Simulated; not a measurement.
# Sb3CuK2, r2SCAN: a self-consistent calculation at fixed positions

Program: an electronic-structure code (development build), plane waves with its own PAW datasets. The cell is a known structure type with other elements put in, then strained and with its atoms displaced. It was generated, and needn't be a real material.

## Input

Lengths are in Å, energies in eV and positions fractional. Keys for the starting density, mixing and convergence are left out.

```yaml
crystal:
  lattice:
    - [4.092675, 0.04624, 0.029459]
    - [0.04624, 4.186617, 0.004242]
    - [0.064563, 0.009298, 9.514228]
  atoms:
    - { symbol: Sb, position: [0.515644, 0.506065, 0.998613] }
    - { symbol: Cu, position: [0.010702, 0.997658, 0.004633] }
    - { symbol: K, position: [0.988635, 0.49803, 0.736471] }
    - { symbol: K, position: [0.488235, 0.004331, 0.273658] }
    - { symbol: Sb, position: [0.997385, 0.49993, 0.381756] }
    - { symbol: Sb, position: [0.49785, 0.994048, 0.621362] }
kpoints:
  mp_grid: { grid: [5, 4, 2], shift: [0.0, 0.5, 0.5] }
magnetization:
  spin_polarized: false
scf:
  occupations: { method: fermi_dirac }
  lower_state_search: "off"
hamiltonian:
  pseudopotentials: { kind: paw }
  xc: r2scan
basis:
  ecutwfc: 500
```

## Result

- Free energy: -29210.5512 eV per cell, -4868.4252 eV per atom (its zero depends on the PAW datasets)
- Energy extrapolated to zero smearing: -29210.4674 eV per cell
- Valence electrons: 82
- k-points at the start of the run: 20
- Spin: not polarised

Electrons near each atom are the smooth valence density's integral over a sphere (radii in Å: Sb 1.40, Cu 1.40, K 1.40). The spheres may overlap, only waves up to 11 Å⁻¹ are summed, and the values aren't ionic charges.

| Atom | Electrons |
|---|---|
| Sb 1 | 13.01 |
| Cu 2 | 18.17 |
| K 3 | 8.00 |
| K 4 | 8.01 |
| Sb 5 | 12.99 |
| Sb 6 | 12.99 |

Long-wave Fourier components of the smooth valence density, as its integral over the cell times exp(-iG·r), in electrons:

| h k l | d, Å | Re | Im |
|---|---|---|---|
| 0 0 1 | 9.514 | 10.0 | -0.15 |
| 0 0 2 | 4.757 | 17.1 | 0.04 |
| 0 1 0 | 4.186 | 5.21 | 0.83 |
| 1 0 0 | 4.092 | 5.28 | 0.01 |
| 0 1 1 | 3.834 | 4.75 | 2.23 |
| 0 1 -1 | 3.829 | 5.48 | -1.44 |
| 1 0 1 | 3.778 | 4.94 | -2.99 |
| 1 0 -1 | 3.740 | 6.34 | 2.92 |
| 0 0 3 | 3.171 | 39.3 | -1.74 |
| 0 1 2 | 3.145 | 5.89 | -16.1 |
| 0 1 -2 | 3.140 | 5.12 | 17.6 |
| 1 0 2 | 3.124 | 5.76 | 14.7 |
| 1 0 -2 | 3.081 | 6.12 | -14.7 |
| 1 1 0 | 2.959 | -4.24 | -3.18 |

This state isn't known to be the ground state.
